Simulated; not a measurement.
# Pt2Bi2, PBE: a self-consistent calculation at fixed positions

Program: an electronic-structure code (development build), plane waves with its own PAW datasets. The cell is a known structure type with other elements put in, at an estimated volume. It was generated, and needn't be a real material.

## Input

Lengths are in Å, energies in eV and positions fractional. Keys for the starting density, mixing and convergence are left out.

```yaml
crystal:
  lattice:
    - [4.180844, 0.0, 0.0]
    - [-2.090422, 3.620719, 0.0]
    - [0.0, 0.0, 5.783126]
  atoms:
    - { symbol: Pt, position: [0.0, 0.0, 0.0] }
    - { symbol: Pt, position: [0.0, 0.0, 0.5] }
    - { symbol: Bi, position: [0.33333, 0.66667, 0.25] }
    - { symbol: Bi, position: [0.66666, 0.33333, 0.75] }
kpoints:
  mp_grid: { grid: [5, 5, 3], shift: [0.0, 0.0, 0.0] }
magnetization:
  spin_polarized: false
scf:
  occupations: { method: fermi_dirac }
  lower_state_search: "off"
hamiltonian:
  pseudopotentials: { kind: paw }
  xc: pbe
basis:
  ecutwfc: 420
```

## Result

- Free energy: -49839.8882 eV per cell, -12459.9721 eV per atom (its zero depends on the PAW datasets)
- Energy extrapolated to zero smearing: -49839.8466 eV per cell
- Valence electrons: 66
- k-points at the start of the run: 10
- Spin: not polarised

Electrons near each atom are the smooth valence density's integral over a sphere (radii in Å: Pt 1.40, Bi 1.40). The spheres may overlap, only waves up to 11 Å⁻¹ are summed, and the values aren't ionic charges.

| Atom | Electrons |
|---|---|
| Pt 1 | 17.09 |
| Pt 2 | 17.09 |
| Bi 3 | 12.92 |
| Bi 4 | 12.92 |

Long-wave Fourier components of the smooth valence density, as its integral over the cell times exp(-iG·r), in electrons:

| h k l | d, Å | Re | Im |
|---|---|---|---|
| 0 1 0 | 3.621 | 15.9 | 0.00 |
| 1 0 0 | 3.621 | 15.9 | 0.00 |
| 1 -1 0 | 3.621 | 15.9 | 0.00 |
| 0 1 1 | 3.069 | 14.0 | 0.00 |
| 0 1 -1 | 3.069 | -14.0 | 0.00 |
| 1 0 1 | 3.069 | -14.0 | 0.00 |
| 1 0 -1 | 3.069 | 14.0 | 0.00 |
| 1 -1 1 | 3.069 | 14.0 | 0.00 |
| 1 -1 -1 | 3.069 | -14.0 | 0.00 |
| 0 0 2 | 2.892 | 5.99 | 0.00 |
| 0 1 2 | 2.260 | 20.9 | 0.00 |
| 0 1 -2 | 2.260 | 20.9 | 0.00 |
| 1 0 2 | 2.260 | 20.9 | 0.00 |
| 1 0 -2 | 2.260 | 20.9 | 0.00 |

This state isn't known to be the ground state.
